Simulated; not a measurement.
# Ta2Pb6Ag2, r2SCAN: a self-consistent calculation at fixed positions

Program: an electronic-structure code (development build), plane waves with its own PAW datasets. The cell is a known structure type with other elements put in, then strained and with its atoms displaced. It was generated, and needn't be a real material.

## Input

Lengths are in Å, energies in eV and positions fractional. Keys for the starting density, mixing and convergence are left out.

```yaml
crystal:
  lattice:
    - [7.132009, -0.292741, -0.042176]
    - [-3.819526, 6.255886, 0.038631]
    - [0.134133, -4.056253, 5.675358]
  atoms:
    - { symbol: Ta, position: [0.000745, 0.998563, 0.000663] }
    - { symbol: Ta, position: [0.500974, 0.004639, 0.497377] }
    - { symbol: Pb, position: [0.812751, 0.510673, 0.754661] }
    - { symbol: Pb, position: [0.232092, 0.039065, 0.749094] }
    - { symbol: Pb, position: [0.699557, 0.937998, 0.747766] }
    - { symbol: Pb, position: [0.750226, 0.944564, 0.24835] }
    - { symbol: Pb, position: [0.200564, 0.518145, 0.248234] }
    - { symbol: Pb, position: [0.307718, 0.060189, 0.253142] }
    - { symbol: Ag, position: [0.243943, 0.492009, 0.74148] }
    - { symbol: Ag, position: [0.750883, 0.497818, 0.238851] }
kpoints:
  mp_grid: { grid: [3, 4, 3], shift: [0.5, 0.0, 0.5] }
magnetization:
  spin_polarized: false
scf:
  occupations: { method: fermi_dirac }
  lower_state_search: "off"
hamiltonian:
  pseudopotentials: { kind: paw }
  xc: r2scan
basis:
  ecutwfc: 500
```

## Result

- Free energy: -106610.2887 eV per cell, -10661.0289 eV per atom (its zero depends on the PAW datasets)
- Energy extrapolated to zero smearing: -106610.1898 eV per cell
- Valence electrons: 148
- k-points at the start of the run: 19
- Spin: not polarised

Electrons near each atom are the smooth valence density's integral over a sphere (radii in Å: Ta 1.40, Pb 1.40, Ag 1.40). The spheres may overlap, only waves up to 11 Å⁻¹ are summed, and the values aren't ionic charges.

| Atom | Electrons |
|---|---|
| Ta 1 | 12.09 |
| Ta 2 | 11.94 |
| Pb 3 | 12.37 |
| Pb 4 | 12.43 |
| Pb 5 | 12.29 |
| Pb 6 | 12.41 |
| Pb 7 | 12.35 |
| Pb 8 | 12.34 |
| Ag 9 | 17.90 |
| Ag 10 | 17.91 |

Long-wave Fourier components of the smooth valence density, as its integral over the cell times exp(-iG·r), in electrons:

| h k l | d, Å | Re | Im |
|---|---|---|---|
| 1 -1 0 | 5.999 | 0.44 | -0.81 |
| 0 1 -1 | 5.730 | -0.28 | 0.53 |
| 0 0 1 | 5.687 | 0.42 | -0.21 |
| 1 0 0 | 5.592 | 2.29 | -0.06 |
| 1 -1 1 | 5.075 | 6.66 | 0.46 |
| 0 1 0 | 4.971 | 7.04 | 1.90 |
| 1 0 -1 | 4.888 | 7.11 | -0.86 |
| 1 -2 1 | 3.660 | 26.6 | -1.34 |
| 1 -1 -1 | 3.567 | 28.8 | -3.59 |
| 2 -1 0 | 3.557 | 24.5 | -0.01 |
| 0 1 -2 | 3.486 | 27.9 | -4.94 |
| 1 0 1 | 3.451 | 28.3 | 4.52 |
| 1 1 -1 | 3.409 | 23.3 | -0.52 |
| 2 -2 1 | 3.127 | -1.80 | -1.40 |

This state isn't known to be the ground state.
